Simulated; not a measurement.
# Ru2VGa, PBE: a self-consistent calculation at fixed positions

Program: an electronic-structure code (development build), plane waves with its own PAW datasets. The cell is a known structure type with other elements put in, then strained and with its atoms displaced. It was generated, and needn't be a real material.

## Input

Lengths are in Å, energies in eV and positions fractional. Keys for the starting density, mixing and convergence are left out.

```yaml
crystal:
  lattice:
    - [-0.011157, 3.083427, 3.107048]
    - [3.088578, 0.024646, 3.071245]
    - [3.128841, 3.087887, -0.015617]
  atoms:
    - { symbol: Ru, position: [0.289804, 0.248206, 0.225455] }
    - { symbol: Ru, position: [0.740177, 0.755401, 0.734106] }
    - { symbol: V, position: [0.46921, 0.494931, 0.577525] }
    - { symbol: Ga, position: [0.019853, 0.982655, 0.991217] }
kpoints:
  mp_grid: { grid: [5, 5, 5], shift: [0.0, 0.0, 0.5] }
magnetization:
  spin_polarized: false
scf:
  occupations: { method: fermi_dirac, width: 0.0833 }
  lower_state_search: "off"
hamiltonian:
  pseudopotentials: { kind: paw }
  xc: pbe
basis:
  ecutwfc: 420
```

## Result

- Free energy: -18453.9961 eV per cell, -4613.4990 eV per atom (its zero depends on the PAW datasets)
- Energy extrapolated to zero smearing: -18453.9842 eV per cell
- Valence electrons: 58
- k-points at the start of the run: 63
- Spin: not polarised

Electrons near each atom are the smooth valence density's integral over a sphere (radii in Å: Ru 1.40, V 1.40, Ga 1.40). The spheres may overlap, only waves up to 11 Å⁻¹ are summed, and the values aren't ionic charges.

| Atom | Electrons |
|---|---|
| Ru 1 | 15.20 |
| Ru 2 | 15.18 |
| V 3 | 12.41 |
| Ga 4 | 12.37 |

Long-wave Fourier components of the smooth valence density, as the integral over the cell of the density times exp(-iG·r), in electrons:

| h k l | d, Å | Re | Im |
|---|---|---|---|
| 0 0 1 | 3.596 | 2.29 | 5.03 |
| 1 0 0 | 3.590 | -2.78 | -2.71 |
| 1 1 1 | 3.573 | 3.29 | 2.87 |
| 0 1 0 | 3.535 | 1.06 | 0.77 |
| 0 1 1 | 3.114 | -3.03 | -4.60 |
| 1 1 0 | 3.097 | -2.07 | 3.87 |
| 1 0 1 | 3.073 | -2.31 | -3.79 |
| 1 0 -1 | 2.214 | 25.2 | -0.27 |
| 1 1 2 | 2.198 | 25.1 | -1.58 |
| 2 1 1 | 2.189 | 26.4 | -1.98 |
| 1 2 1 | 2.178 | 26.4 | -0.18 |
| 1 -1 0 | 2.177 | 26.2 | -1.77 |
| 0 1 -1 | 2.174 | 25.7 | 1.65 |
| 0 1 2 | 1.887 | 2.61 | 5.51 |

This state isn't known to be the ground state.
